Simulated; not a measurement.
# Sb4Pd4Au4, PBE: a self-consistent calculation at fixed positions

Program: an electronic-structure code (development build), plane waves with its own PAW datasets. The cell is a known structure type with other elements put in, then strained and with its atoms displaced. It was generated, and needn't be a real material.

## Input

Lengths are in Å, energies in eV and positions fractional. Keys for the starting density, mixing and convergence are left out.

```yaml
crystal:
  lattice:
    - [6.826924, -0.006139, 0.007389]
    - [-0.00382, 4.251228, -0.005596]
    - [0.008402, -0.010225, 7.781428]
  atoms:
    - { symbol: Sb, position: [0.177082, 0.258059, 0.0564] }
    - { symbol: Sb, position: [0.326597, 0.755241, 0.553454] }
    - { symbol: Sb, position: [0.648519, 0.228761, 0.421422] }
    - { symbol: Sb, position: [0.836713, 0.747474, 0.934039] }
    - { symbol: Pd, position: [0.023074, 0.238211, 0.668859] }
    - { symbol: Pd, position: [0.473265, 0.748919, 0.187551] }
    - { symbol: Pd, position: [0.511957, 0.233765, 0.814797] }
    - { symbol: Pd, position: [0.976939, 0.738098, 0.315758] }
    - { symbol: Au, position: [0.25841, 0.245907, 0.37717] }
    - { symbol: Au, position: [0.234561, 0.738855, 0.880364] }
    - { symbol: Au, position: [0.779069, 0.273908, 0.125553] }
    - { symbol: Au, position: [0.726487, 0.758358, 0.606813] }
kpoints:
  mp_grid: { grid: [3, 4, 3], shift: [0.5, 0.0, 0.5] }
magnetization:
  spin_polarized: false
scf:
  occupations: { method: fermi_dirac }
  lower_state_search: "off"
hamiltonian:
  pseudopotentials: { kind: paw }
  xc: pbe
basis:
  ecutwfc: 420
```

## Result

- Free energy: -106424.8408 eV per cell, -8868.7367 eV per atom (its zero depends on the PAW datasets)
- Energy extrapolated to zero smearing: -106424.7628 eV per cell
- Valence electrons: 208
- k-points at the start of the run: 19
- Spin: not polarised

Electrons near each atom are the smooth valence density's integral over a sphere (radii in Å: Sb 1.40, Pd 1.40, Au 1.40). The spheres may overlap, only waves up to 11 Å⁻¹ are summed, and the values aren't ionic charges.

| Atom | Electrons |
|---|---|
| Sb 1 | 13.32 |
| Sb 2 | 13.29 |
| Sb 3 | 13.35 |
| Sb 4 | 13.22 |
| Pd 5 | 17.13 |
| Pd 6 | 17.17 |
| Pd 7 | 17.12 |
| Pd 8 | 17.17 |
| Au 9 | 18.20 |
| Au 10 | 18.15 |
| Au 11 | 18.15 |
| Au 12 | 18.07 |

Long-wave Fourier components of the smooth valence density, as its integral over the cell times exp(-iG·r), in electrons:

| h k l | d, Å | Re | Im |
|---|---|---|---|
| 0 0 1 | 7.781 | -2.62 | -3.80 |
| 1 0 0 | 6.827 | -0.01 | -3.51 |
| 1 0 1 | 5.137 | 4.35 | -1.32 |
| 1 0 -1 | 5.126 | 0.74 | -0.60 |
| 0 1 0 | 4.251 | 0.38 | 0.30 |
| 0 0 2 | 3.891 | -2.00 | 2.15 |
| 0 1 -1 | 3.735 | -0.45 | -4.14 |
| 0 1 1 | 3.727 | -8.95 | 3.31 |
| 1 -1 0 | 3.612 | -1.52 | 0.48 |
| 1 1 0 | 3.606 | -4.69 | 0.02 |
| 2 0 0 | 3.413 | -19.6 | 1.60 |
| 1 0 2 | 3.383 | 24.0 | -4.15 |
| 1 0 -2 | 3.377 | -19.8 | 1.60 |
| 1 -1 1 | 3.280 | -10.6 | -0.30 |

This state isn't known to be the ground state.
